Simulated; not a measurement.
# Cr2Fe2O6, r2SCAN: a self-consistent calculation at fixed positions

Program: an electronic-structure code (development build), plane waves with its own PAW datasets. The cell is strained, with displaced atoms. It was generated, and needn't be a real material.

## Input

Lengths are in Å, energies in eV and positions fractional. Keys for the starting density, mixing and convergence are left out.

```yaml
crystal:
  lattice:
    - [2.602356, 4.476647, -0.008628]
    - [-2.594477, 4.472098, -0.000548]
    - [-2.60451, 1.484323, 4.755416]
  atoms:
    - { symbol: Cr, position: [0.379946, 0.299775, 0.045705] }
    - { symbol: Cr, position: [0.620103, 0.747563, 0.907649] }
    - { symbol: Fe, position: [0.144237, 0.728395, 0.449816] }
    - { symbol: Fe, position: [0.869005, 0.281386, 0.557289] }
    - { symbol: O, position: [0.585072, 0.179705, 0.727386] }
    - { symbol: O, position: [0.2922, 0.749388, 0.766354] }
    - { symbol: O, position: [0.952911, 0.514364, 0.742142] }
    - { symbol: O, position: [0.414038, 0.840551, 0.217467] }
    - { symbol: O, position: [0.68032, 0.176321, 0.257703] }
    - { symbol: O, position: [0.070983, 0.511613, 0.233077] }
kpoints:
  mp_grid: { grid: [4, 5, 4], shift: [0.0, 0.0, 0.0] }
magnetization:
  spin_polarized: false
scf:
  occupations: { method: fermi_dirac }
  lower_state_search: "off"
hamiltonian:
  pseudopotentials: { kind: paw }
  xc: r2scan
basis:
  ecutwfc: 500
```

## Result

- Free energy: -19143.3441 eV per cell, -1914.3344 eV per atom (its zero depends on the PAW datasets)
- Energy extrapolated to zero smearing: -19143.1531 eV per cell
- Valence electrons: 96
- k-points at the start of the run: 42
- Spin: not polarised

Electrons near each atom are the smooth valence density's integral over a sphere (radii in Å: Cr 1.40, Fe 1.40, O 0.95). The spheres may overlap, only waves up to 11 Å⁻¹ are summed, and the values aren't ionic charges.

| Atom | Electrons |
|---|---|
| Cr 1 | 14.74 |
| Cr 2 | 13.66 |
| Fe 3 | 15.67 |
| Fe 4 | 15.46 |
| O 5 | 5.67 |
| O 6 | 5.75 |
| O 7 | 5.63 |
| O 8 | 5.61 |
| O 9 | 5.78 |
| O 10 | 5.57 |

Long-wave Fourier components of the smooth valence density, as its integral over the cell times exp(-iG·r), in electrons:

| h k l | d, Å | Re | Im |
|---|---|---|---|
| 0 0 1 | 4.753 | -4.17 | 3.65 |
| 0 1 1 | 4.285 | -0.71 | -1.18 |
| 1 0 0 | 4.285 | -1.76 | -1.86 |
| 1 1 0 | 4.272 | 3.62 | 4.79 |
| 1 0 -1 | 3.810 | -17.4 | -1.65 |
| 0 1 0 | 3.797 | -10.5 | 1.79 |
| 1 1 1 | 3.786 | -13.2 | 0.92 |
| 0 1 2 | 2.794 | -28.5 | -1.51 |
| 1 1 -1 | 2.791 | -32.0 | 2.33 |
| 1 0 1 | 2.788 | -34.8 | -1.93 |
| 1 -1 -1 | 2.598 | 30.0 | 0.98 |
| 2 1 0 | 2.589 | 20.7 | -5.78 |
| 1 2 1 | 2.585 | 26.0 | -7.28 |
| 1 0 -2 | 2.412 | 3.18 | -0.41 |

This state isn't known to be the ground state.
